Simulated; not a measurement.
# InZr3, a composed functional: a self-consistent calculation at fixed positions

Program: an electronic-structure code (development build), plane waves with its own PAW datasets. The cell is a known structure type with other elements put in, then strained and with its atoms displaced. It was generated, and needn't be a real material.

## Input

Lengths are in Å, energies in eV and positions fractional. Keys for the starting density, mixing and convergence are left out.

```yaml
crystal:
  lattice:
    - [4.230068, -0.019944, 0.090887]
    - [-0.019944, 4.491165, 0.045051]
    - [0.090887, 0.045051, 4.398615]
  atoms:
    - { symbol: In, position: [0.968474, 0.95362, 0.031647] }
    - { symbol: Zr, position: [0.011625, 0.529725, 0.535933] }
    - { symbol: Zr, position: [0.462221, 0.004279, 0.518743] }
    - { symbol: Zr, position: [0.516507, 0.508955, 0.018783] }
kpoints:
  mp_grid: { grid: [4, 4, 4], shift: [0.5, 0.0, 0.0] }
magnetization:
  spin_polarized: false
scf:
  occupations: { method: gaussian, width: 0.0156 }
  lower_state_search: "off"
hamiltonian:
  pseudopotentials: { kind: paw }
  xc:
    exchange: { pbe: { weight: 1.0, kappa: 0.991, mu: 0.2057 } }
    correlation: pbe
basis:
  ecutwfc: 420
```

## Result

- Free energy: -18121.5238 eV per cell, -4530.3810 eV per atom (its zero depends on the PAW datasets)
- Energy extrapolated to zero smearing: -18121.5232 eV per cell
- Valence electrons: 49
- k-points at the start of the run: 32
- Spin: not polarised

Electrons near each atom are the smooth valence density's integral over a sphere (radii in Å: In 1.40, Zr 1.40). The spheres may overlap, only waves up to 11 Å⁻¹ are summed, and the values aren't ionic charges.

| Atom | Electrons |
|---|---|
| In 1 | 11.81 |
| Zr 2 | 10.23 |
| Zr 3 | 10.18 |
| Zr 4 | 10.20 |

Long-wave Fourier components of the smooth valence density, as its integral over the cell times exp(-iG·r), in electrons:

| h k l | d, Å | Re | Im |
|---|---|---|---|
| 0 1 0 | 4.490 | 1.16 | 4.77 |
| 0 0 1 | 4.395 | 1.44 | -0.06 |
| 1 0 0 | 4.227 | 1.51 | 0.22 |
| 0 1 1 | 3.174 | 1.27 | 0.18 |
| 1 0 1 | 3.113 | 2.08 | 3.91 |
| 0 1 -1 | 3.109 | 0.80 | 2.98 |
| 1 -1 0 | 3.093 | 1.92 | -3.29 |
| 1 1 0 | 3.063 | 1.05 | 2.95 |
| 1 0 -1 | 2.984 | 0.81 | 3.99 |
| 1 1 1 | 2.567 | 19.8 | -1.28 |
| 1 -1 1 | 2.550 | 20.3 | -2.47 |
| 1 -1 -1 | 2.510 | 19.6 | 4.28 |
| 1 1 -1 | 2.462 | 18.0 | 5.01 |
| 0 2 0 | 2.245 | 16.0 | 0.93 |

This state isn't known to be the ground state.
